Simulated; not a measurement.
# Tl2Se4Mg2, B3LYP5: a self-consistent calculation at fixed positions

Program: an electronic-structure code (development build), plane waves with its own PAW datasets. The cell is a known structure type with other elements put in, then strained and with its atoms displaced. It was generated, and needn't be a real material.

## Input

Lengths are in Å, energies in eV and positions fractional. Keys for the starting density, mixing and convergence are left out.

```yaml
crystal:
  lattice:
    - [-0.014265, 0.011121, 6.342758]
    - [4.127965, -4.115069, 3.155061]
    - [4.122218, 4.095056, -3.1734]
  atoms:
    - { symbol: Tl, position: [0.246864, 0.987721, 0.996379] }
    - { symbol: Tl, position: [0.766767, 0.988479, 0.009191] }
    - { symbol: Se, position: [0.659422, 0.501135, 0.83218] }
    - { symbol: Se, position: [0.153424, 0.17401, 0.503967] }
    - { symbol: Se, position: [0.336103, 0.497133, 0.160788] }
    - { symbol: Se, position: [0.825202, 0.831729, 0.510112] }
    - { symbol: Mg, position: [0.757097, 0.504453, 0.498351] }
    - { symbol: Mg, position: [0.255447, 0.5003, 0.518607] }
kpoints:
  mp_grid: { grid: [2, 2, 2], shift: [0, 0, 0] }
magnetization:
  spin_polarized: false
scf:
  occupations: { method: fermi_dirac }
hamiltonian:
  pseudopotentials: { kind: paw }
  xc: b3lyp5
basis:
  ecutwfc: 420
```

## Result

The hybrid ran on the mesh above. Its free energy and density were then corrected to a 4×3×3 mesh, by adding the change that a BLYP run showed between the two meshes.

- Free energy: -48658.5669 eV per cell, -6082.3209 eV per atom (its zero depends on the PAW datasets)
- Valence electrons: 110
- k-points at the start of the run: 8
- Spin: not polarised

Electrons near each atom are the smooth valence density's integral over a sphere (radii in Å: Tl 1.40, Se 1.40, Mg 1.40). The spheres may overlap, only waves up to 11 Å⁻¹ are summed, and the values aren't ionic charges.

| Atom | Electrons |
|---|---|
| Tl 1 | 11.11 |
| Tl 2 | 11.11 |
| Se 3 | 15.03 |
| Se 4 | 15.04 |
| Se 5 | 14.96 |
| Se 6 | 15.05 |
| Mg 7 | 9.27 |
| Mg 8 | 9.18 |

Long-wave Fourier components of the smooth valence density, as its integral over the cell times exp(-iG·r), in electrons:

| h k l | d, Å | Re | Im |
|---|---|---|---|
| 0 1 0 | 5.838 | -11.4 | 1.45 |
| 0 0 1 | 5.809 | -10.3 | 2.18 |
| 1 0 -1 | 5.039 | -1.70 | -1.65 |
| 1 0 0 | 5.030 | 0.96 | 0.73 |
| 1 1 0 | 5.018 | 1.16 | -0.39 |
| 1 1 -1 | 5.013 | 3.39 | 1.42 |
| 0 1 1 | 4.125 | 7.60 | 0.32 |
| 0 1 -1 | 4.111 | 8.97 | 2.19 |
| 1 -1 -1 | 3.200 | -31.7 | -2.83 |
| 1 -1 0 | 3.194 | 35.8 | 1.93 |
| 1 0 -2 | 3.186 | 35.2 | 1.17 |
| 1 2 0 | 3.184 | -32.7 | -0.92 |
| 1 2 -1 | 3.180 | 32.5 | 1.80 |
| 1 1 1 | 3.180 | 34.7 | 1.10 |

This state isn't known to be the ground state.
